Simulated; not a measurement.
# Ni4As4S4, r2SCAN +U: a self-consistent calculation at fixed positions

Program: an electronic-structure code (development build), plane waves with its own PAW datasets. The cell is a known structure type with other elements put in, at an estimated volume. It was generated, and needn't be a real material.

## Input

Lengths are in Å, energies in eV and positions fractional. Keys for the starting density, mixing and convergence are left out.

```yaml
crystal:
  lattice:
    - [5.674734, 0.0, 0.0]
    - [0.0, 5.598791, 0.0]
    - [-2.102406, 0.0, 5.277487]
  atoms:
    - { symbol: Ni, position: [0.28353, 0.99357, 0.29429] }
    - { symbol: Ni, position: [0.71647, 0.49357, 0.20571] }
    - { symbol: Ni, position: [0.71647, 0.00643, 0.70571] }
    - { symbol: Ni, position: [0.28353, 0.50643, 0.79429] }
    - { symbol: As, position: [0.14746, 0.13055, 0.86937] }
    - { symbol: As, position: [0.85254, 0.63055, 0.63063] }
    - { symbol: As, position: [0.85254, 0.86945, 0.13063] }
    - { symbol: As, position: [0.14746, 0.36945, 0.36937] }
    - { symbol: S, position: [0.6551, 0.1311, 0.3211] }
    - { symbol: S, position: [0.3449, 0.6311, 0.1789] }
    - { symbol: S, position: [0.3449, 0.8689, 0.6789] }
    - { symbol: S, position: [0.6551, 0.3689, 0.8211] }
kpoints:
  mp_grid: { grid: [4, 3, 4], shift: [0.5, 0.5, 0.5] }
magnetization:
  spin_polarized: false
scf:
  occupations: { method: fermi_dirac }
  lower_state_search: "off"
hamiltonian:
  pseudopotentials: { kind: paw }
  xc: r2scan
  hubbard:
    projectors: all-electron-ortho-atomic
    sites: [{ species: Ni, l: d, u_eff: 1.88 }]
basis:
  ecutwfc: 500
```

## Result

- Free energy: -46461.8768 eV per cell, -3871.8231 eV per atom (its zero depends on the PAW datasets)
- Energy extrapolated to zero smearing: -46461.7845 eV per cell
- Valence electrons: 156
- k-points at the start of the run: 16
- Spin: not polarised

Electrons near each atom are the smooth valence density's integral over a sphere (radii in Å: Ni 1.38, As 1.40, S 1.32). The spheres may overlap, only waves up to 11 Å⁻¹ are summed, and the values aren't ionic charges.

| Atom | Electrons |
|---|---|
| Ni 1 | 18.48 |
| Ni 2 | 18.48 |
| Ni 3 | 18.48 |
| Ni 4 | 18.48 |
| As 5 | 14.22 |
| As 6 | 14.22 |
| As 7 | 14.22 |
| As 8 | 14.22 |
| S 9 | 5.67 |
| S 10 | 5.67 |
| S 11 | 5.67 |
| S 12 | 5.67 |

Eigenvalues of the Hubbard occupation matrices (for one spin):

- Ni 1 3d: 0.77 0.78 0.95 0.95 0.96
- Ni 2 3d: 0.77 0.78 0.95 0.95 0.96
- Ni 3 3d: 0.77 0.78 0.95 0.95 0.96
- Ni 4 3d: 0.77 0.78 0.95 0.95 0.96

Long-wave Fourier components of the smooth valence density, as the integral over the cell of the density times exp(-iG·r), in electrons:

| h k l | d, Å | Re | Im |
|---|---|---|---|
| 1 0 0 | 5.272 | 7.15 | 0.00 |
| 0 1 1 | 3.840 | 0.64 | 0.00 |
| 0 1 -1 | 3.840 | 0.64 | 0.00 |
| 1 1 0 | 3.838 | -15.8 | 0.00 |
| 1 -1 0 | 3.838 | 15.8 | 0.00 |
| 1 1 -1 | 3.599 | 48.9 | 0.00 |
| 1 -1 -1 | 3.599 | 48.9 | 0.00 |
| 1 0 -2 | 2.813 | -40.8 | 0.00 |
| 0 2 0 | 2.799 | 49.3 | 0.00 |
| 1 1 1 | 2.769 | -14.7 | 0.00 |
| 1 -1 1 | 2.769 | -14.7 | 0.00 |
| 0 0 2 | 2.639 | -51.1 | 0.00 |
| 2 0 0 | 2.636 | -59.8 | 0.00 |
| 1 1 -2 | 2.514 | -16.3 | 0.00 |

This state isn't known to be the ground state. Spin polarisation was switched off, and a magnetic state may lie much lower.
